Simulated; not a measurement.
# Br4S4, Hartree-Fock: a self-consistent calculation at fixed positions

Program: an electronic-structure code (development build), plane waves with its own PAW datasets. The cell matches entry 7222753 of the Crystallography Open Database, at 1.040 times its volume per atom.

## Input

Lengths are in Å, energies in eV and positions fractional. Keys for the starting density, mixing and convergence are left out.

```yaml
crystal:
  lattice:
    - [-13.667973, 0.0, 0.0]
    - [0.0, -3.438777, 2.657098]
    - [0.0, 3.438777, 2.657098]
  atoms:
    - { symbol: Br, position: [0.83814, 0.94333, 0.05667] }
    - { symbol: Br, position: [0.16186, 0.05667, 0.94333] }
    - { symbol: Br, position: [0.66186, 0.44333, 0.55667] }
    - { symbol: Br, position: [0.33814, 0.55667, 0.44333] }
    - { symbol: S, position: [0.9532, 0.1903, 0.4087] }
    - { symbol: S, position: [0.0468, 0.4087, 0.1903] }
    - { symbol: S, position: [0.5468, 0.6903, 0.9087] }
    - { symbol: S, position: [0.4532, 0.9087, 0.6903] }
kpoints:
  mp_grid: { grid: [1, 3, 3], shift: [0, 0, 0] }
magnetization:
  spin_polarized: false
scf:
  occupations: { method: fermi_dirac, width: 0.0105 }
hamiltonian:
  pseudopotentials: { kind: paw }
  xc: hf
basis:
  ecutwfc: 420
```

## Result

The hybrid ran on the mesh above. Its free energy and density were then corrected to a 2×4×4 mesh, by adding the change that a PBE run showed between the two meshes.

- Free energy: -14525.8364 eV per cell, -1815.7296 eV per atom (its zero depends on the PAW datasets)
- Valence electrons: 52
- k-points at the start of the run: 4
- Spin: not polarised

Electrons near each atom are the smooth valence density's integral over a sphere (radii in Å: Br 1.40, S 1.32). The spheres may overlap, only waves up to 11 Å⁻¹ are summed, and the values aren't ionic charges.

| Atom | Electrons |
|---|---|
| Br 1 | 6.07 |
| Br 2 | 6.07 |
| Br 3 | 6.07 |
| Br 4 | 6.07 |
| S 5 | 5.41 |
| S 6 | 5.41 |
| S 7 | 5.41 |
| S 8 | 5.41 |

Long-wave Fourier components of the smooth valence density, as its integral over the cell times exp(-iG·r), in electrons:

| h k l | d, Å | Re | Im |
|---|---|---|---|
| 2 0 0 | 6.834 | 6.17 | 0.00 |
| 1 0 1 | 4.019 | 4.93 | -10.0 |
| 1 0 -1 | 4.019 | 4.93 | 10.0 |
| 1 1 0 | 4.019 | 4.93 | -10.0 |
| 1 -1 0 | 4.019 | 4.93 | 10.0 |
| 2 0 1 | 3.581 | 3.14 | -4.02 |
| 2 0 -1 | 3.581 | -3.14 | -4.02 |
| 2 1 0 | 3.581 | -3.14 | 4.02 |
| 2 -1 0 | 3.581 | 3.14 | 4.02 |
| 0 1 -1 | 3.439 | 12.7 | 0.00 |
| 4 0 0 | 3.417 | -3.74 | 0.00 |
| 1 1 -1 | 3.335 | -10.6 | 0.00 |
| 1 -1 1 | 3.335 | 10.6 | 0.00 |
| 3 0 1 | 3.090 | -12.6 | -4.84 |

This state isn't known to be the ground state.
